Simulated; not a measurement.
# Cu2La2Se2O, PBE: a self-consistent calculation at fixed positions

Program: an electronic-structure code (development build), plane waves with its own PAW datasets. The cell is a crystal's, with a point defect. It was generated, and needn't be a real material.

## Input

Lengths are in Å, energies in eV and positions fractional. Keys for the starting density, mixing and convergence are left out.

```yaml
crystal:
  lattice:
    - [4.129908, -0.028711, 0.095168]
    - [-0.028711, 4.18554, 0.04653]
    - [0.205856, 0.100648, 9.002615]
  atoms:
    - { symbol: Cu, position: [0.218059, 0.758885, 0.522197] }
    - { symbol: Cu, position: [0.751542, 0.221657, 0.510039] }
    - { symbol: La, position: [0.288931, 0.30883, 0.147808] }
    - { symbol: La, position: [0.780434, 0.743304, 0.864162] }
    - { symbol: Se, position: [0.230809, 0.210627, 0.623699] }
    - { symbol: Se, position: [0.784727, 0.782679, 0.340117] }
    - { symbol: O, position: [0.237279, 0.746848, 0.005928] }
kpoints:
  mp_grid: { grid: [4, 4, 2], shift: [0.0, 0.0, 0.5] }
magnetization:
  spin_polarized: true
scf:
  occupations: { method: fermi_dirac }
hamiltonian:
  pseudopotentials: { kind: paw }
  xc: pbe
basis:
  ecutwfc: 420
```

## Result

- Free energy: -37262.0226 eV per cell, -5323.1461 eV per atom (its zero depends on the PAW datasets)
- Energy extrapolated to zero smearing: -37261.9889 eV per cell
- Valence electrons: 98
- k-points at the start of the run: 16
- Spin: collinear, with every site's spin moment under 0.01 μB

Electrons near each atom are the smooth valence density's integral over a sphere (radii in Å: Cu 1.40, La 1.40, Se 1.40, O 0.95). The spheres may overlap, only waves up to 11 Å⁻¹ are summed, and the values aren't ionic charges.

| Atom | Electrons |
|---|---|
| Cu 1 | 18.81 |
| Cu 2 | 18.74 |
| La 3 | 8.21 |
| La 4 | 8.18 |
| Se 5 | 15.47 |
| Se 6 | 15.10 |
| O 7 | 5.68 |

Long-wave Fourier components of the smooth valence density, as its integral over the cell times exp(-iG·r), in electrons:

| h k l | d, Å | Re | Im |
|---|---|---|---|
| 0 0 1 | 8.994 | -37.6 | 0.83 |
| 0 0 2 | 4.497 | 29.9 | -8.15 |
| 0 1 0 | 4.184 | 7.03 | 5.85 |
| 1 0 0 | 4.126 | 7.95 | -4.80 |
| 0 1 1 | 3.827 | 0.63 | 9.22 |
| 1 0 1 | 3.818 | 5.96 | -1.64 |
| 0 1 -1 | 3.761 | -18.1 | 5.61 |
| 1 0 -1 | 3.687 | -16.9 | -3.75 |
| 1 0 2 | 3.113 | -29.0 | -6.19 |
| 0 1 2 | 3.099 | -23.2 | 0.10 |
| 0 1 -2 | 3.029 | 28.2 | -0.06 |
| 0 0 3 | 2.998 | -11.8 | 15.6 |
| 1 0 -2 | 2.973 | 32.7 | -9.35 |
| 1 -1 0 | 2.960 | -3.66 | -3.17 |

This state isn't known to be the ground state.
